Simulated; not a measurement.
# ReO6MgSr2, r2SCAN: a self-consistent calculation at fixed positions

Program: an electronic-structure code (development build), plane waves with its own PAW datasets. The cell matches entry 1532707 of the Crystallography Open Database, at 1.031 times its volume per atom.

## Input

Lengths are in Å, energies in eV and positions fractional. Keys for the starting density, mixing and convergence are left out.

```yaml
crystal:
  lattice:
    - [0.0, 5.628627, 0.0]
    - [5.628627, 0.0, 0.0]
    - [2.814313, 2.814313, -4.002721]
  atoms:
    - { symbol: Re, position: [0.0, 0.0, 0.0] }
    - { symbol: O, position: [0.2466, 0.2466, 0.0] }
    - { symbol: O, position: [0.2466, 0.7534, 0.0] }
    - { symbol: O, position: [0.7534, 0.7534, 0.0] }
    - { symbol: O, position: [0.7534, 0.2466, 0.0] }
    - { symbol: Mg, position: [0.5, 0.5, 0.0] }
    - { symbol: O, position: [0.2471, 0.2471, 0.5058] }
    - { symbol: O, position: [0.7529, 0.7529, 0.4942] }
    - { symbol: Sr, position: [0.75, 0.25, 0.5] }
    - { symbol: Sr, position: [0.25, 0.75, 0.5] }
kpoints:
  mp_grid: { grid: [4, 4, 5], shift: [0.5, 0.5, 0.0] }
magnetization:
  spin_polarized: false
scf:
  occupations: { method: fermi_dirac, width: 0.0821 }
  lower_state_search: "off"
hamiltonian:
  pseudopotentials: { kind: paw }
  xc: r2scan
basis:
  ecutwfc: 500
```

## Result

- Free energy: -23340.1434 eV per cell, -2334.0143 eV per atom (its zero depends on the PAW datasets)
- Energy extrapolated to zero smearing: -23340.0890 eV per cell
- Valence electrons: 81
- k-points at the start of the run: 26
- Spin: not polarised

Electrons near each atom are the smooth valence density's integral over a sphere (radii in Å: Re 1.40, O 0.95, Mg 1.40, Sr 1.40). The spheres may overlap, only waves up to 11 Å⁻¹ are summed, and the values aren't ionic charges.

| Atom | Electrons |
|---|---|
| Re 1 | 14.25 |
| O 2 | 5.74 |
| O 3 | 5.74 |
| O 4 | 5.74 |
| O 5 | 5.74 |
| Mg 6 | 9.99 |
| O 7 | 5.74 |
| O 8 | 5.74 |
| Sr 9 | 7.99 |
| Sr 10 | 7.99 |

Long-wave Fourier components of the smooth valence density, as the integral over the cell of the density times exp(-iG·r), in electrons:

| h k l | d, Å | Re | Im |
|---|---|---|---|
| 0 1 0 | 4.604 | 3.37 | 0.00 |
| 0 1 1 | 4.604 | 3.37 | 0.00 |
| 1 0 0 | 4.604 | 3.37 | 0.00 |
| 1 0 1 | 4.604 | 3.37 | 0.00 |
| 0 0 1 | 4.003 | 16.2 | 0.00 |
| 1 1 1 | 3.980 | 16.2 | 0.00 |
| 1 -1 0 | 3.980 | 16.2 | 0.00 |
| 1 1 0 | 2.822 | 14.2 | 0.00 |
| 1 1 2 | 2.822 | 14.2 | 0.00 |
| 1 -1 1 | 2.822 | 14.2 | 0.00 |
| 1 -1 -1 | 2.822 | 14.2 | 0.00 |
| 0 2 1 | 2.814 | 14.2 | 0.00 |
| 2 0 1 | 2.814 | 14.2 | 0.00 |
| 0 1 2 | 2.411 | -0.38 | 0.00 |

This state isn't known to be the ground state.
